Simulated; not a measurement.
# Tl2HgGeCr4, a composed functional: a self-consistent calculation at fixed positions

Program: an electronic-structure code (development build), plane waves with its own PAW datasets. The cell is a known structure type with other elements put in, at an estimated volume. It was generated, and needn't be a real material.

## Input

Lengths are in Å, energies in eV and positions fractional. Keys for the starting density, mixing and convergence are left out.

```yaml
crystal:
  lattice:
    - [-3.60913, 3.60913, 3.052587]
    - [3.60913, -3.60913, 3.052587]
    - [3.60913, 3.60913, -3.052587]
  atoms:
    - { symbol: Tl, position: [0.5, 0.0, 0.5] }
    - { symbol: Tl, position: [0.0, 0.5, 0.5] }
    - { symbol: Hg, position: [0.5, 0.5, 0.0] }
    - { symbol: Ge, position: [0.0, 0.0, 0.0] }
    - { symbol: Cr, position: [0.40113, 0.40113, 0.35148] }
    - { symbol: Cr, position: [0.59887, 0.95035, 0.0] }
    - { symbol: Cr, position: [0.04965, 0.04965, 0.64852] }
    - { symbol: Cr, position: [0.95035, 0.59887, 0.0] }
kpoints:
  mp_grid: { grid: [4, 4, 4], shift: [0.5, 0.5, 0.5] }
magnetization:
  spin_polarized: false
scf:
  occupations: { method: fermi_dirac, width: 0.0136 }
  lower_state_search: "off"
hamiltonian:
  pseudopotentials: { kind: paw }
  xc:
    exchange: { pbe: { weight: 1.0, kappa: 0.581, mu: 0.1351 } }
    correlation: lyp
basis:
  ecutwfc: 420
```

## Result

- Free energy: -53847.4157 eV per cell, -6730.9270 eV per atom (its zero depends on the PAW datasets)
- Energy extrapolated to zero smearing: -53847.4106 eV per cell
- Valence electrons: 116
- k-points at the start of the run: 11
- Spin: not polarised

Electrons near each atom are the smooth valence density's integral over a sphere (radii in Å: Tl 1.40, Hg 1.40, Ge 1.40, Cr 1.40). The spheres may overlap, only waves up to 11 Å⁻¹ are summed, and the values aren't ionic charges.

| Atom | Electrons |
|---|---|
| Tl 1 | 11.37 |
| Tl 2 | 11.37 |
| Hg 3 | 18.95 |
| Ge 4 | 13.65 |
| Cr 5 | 13.21 |
| Cr 6 | 13.21 |
| Cr 7 | 13.21 |
| Cr 8 | 13.21 |

Long-wave Fourier components of the smooth valence density, as its integral over the cell times exp(-iG·r), in electrons:

| h k l | d, Å | Re | Im |
|---|---|---|---|
| 0 0 1 | 5.104 | 18.2 | 0.00 |
| 1 -1 0 | 5.104 | 18.2 | 0.00 |
| 0 1 0 | 4.661 | -1.16 | 0.00 |
| 0 1 -1 | 4.661 | -1.16 | 0.00 |
| 1 0 0 | 4.661 | -1.16 | 0.00 |
| 1 0 -1 | 4.661 | -1.16 | 0.00 |
| 1 -1 1 | 3.609 | 16.7 | 0.00 |
| 1 -1 -1 | 3.609 | 16.7 | 0.00 |
| 1 1 -1 | 3.053 | 0.58 | 0.00 |
| 0 1 1 | 2.854 | -3.98 | 25.7 |
| 0 1 -2 | 2.854 | -3.98 | 25.7 |
| 1 0 1 | 2.854 | -3.98 | 25.7 |
| 1 0 -2 | 2.854 | -3.98 | 25.7 |
| 1 -2 0 | 2.854 | -3.98 | 25.7 |

This state isn't known to be the ground state.
